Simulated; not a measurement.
# LaCo2Nb2, a composed functional: a self-consistent calculation at fixed positions

Program: an electronic-structure code (development build), plane waves with its own PAW datasets. The cell is a known structure type with other elements put in, at an estimated volume. It was generated, and needn't be a real material.

## Input

Lengths are in Å, energies in eV and positions fractional. Keys for the starting density, mixing and convergence are left out.

```yaml
crystal:
  lattice:
    - [0.0, 3.948289, 0.0]
    - [3.948289, 0.0, 0.0]
    - [1.974144, 1.974144, -5.577206]
  atoms:
    - { symbol: La, position: [0.0, 0.0, 0.0] }
    - { symbol: Co, position: [0.75, 0.25, 0.5] }
    - { symbol: Co, position: [0.25, 0.75, 0.5] }
    - { symbol: Nb, position: [0.375, 0.375, 0.25] }
    - { symbol: Nb, position: [0.625, 0.625, 0.75] }
kpoints:
  mp_grid: { grid: [5, 5, 3], shift: [0.5, 0.5, 0.0] }
magnetization:
  spin_polarized: false
scf:
  occupations: { method: fermi_dirac, width: 0.124 }
  lower_state_search: "off"
hamiltonian:
  pseudopotentials: { kind: paw }
  xc: { exchange: r2scan, correlation: pbe }
basis:
  ecutwfc: 500
```

## Result

- Free energy: -25649.6501 eV per cell, -5129.9300 eV per atom (its zero depends on the PAW datasets)
- Energy extrapolated to zero smearing: -25649.5098 eV per cell
- Valence electrons: 71
- k-points at the start of the run: 24
- Spin: not polarised

Electrons near each atom are the smooth valence density's integral over a sphere (radii in Å: La 1.40, Co 1.39, Nb 1.40). The spheres may overlap, only waves up to 11 Å⁻¹ are summed, and the values aren't ionic charges.

| Atom | Electrons |
|---|---|
| La 1 | 8.41 |
| Co 2 | 17.08 |
| Co 3 | 17.08 |
| Nb 4 | 11.64 |
| Nb 5 | 11.64 |

Long-wave Fourier components of the smooth valence density, as its integral over the cell times exp(-iG·r), in electrons:

| h k l | d, Å | Re | Im |
|---|---|---|---|
| 0 0 1 | 5.577 | -23.0 | 0.00 |
| 0 1 0 | 3.722 | -6.31 | 0.00 |
| 0 1 1 | 3.722 | -6.31 | 0.00 |
| 1 0 0 | 3.722 | -6.31 | 0.00 |
| 1 0 1 | 3.722 | -6.31 | 0.00 |
| 1 1 1 | 2.792 | -8.38 | 0.00 |
| 1 -1 0 | 2.792 | -8.38 | 0.00 |
| 0 0 2 | 2.789 | 15.4 | 0.00 |
| 0 1 -1 | 2.707 | 11.7 | 0.00 |
| 1 0 2 | 2.707 | 11.7 | 0.00 |
| 0 1 2 | 2.707 | 11.7 | 0.00 |
| 1 0 -1 | 2.707 | 11.7 | 0.00 |
| 1 1 0 | 2.497 | 25.3 | 0.00 |
| 1 1 2 | 2.497 | 25.3 | 0.00 |

This state isn't known to be the ground state.
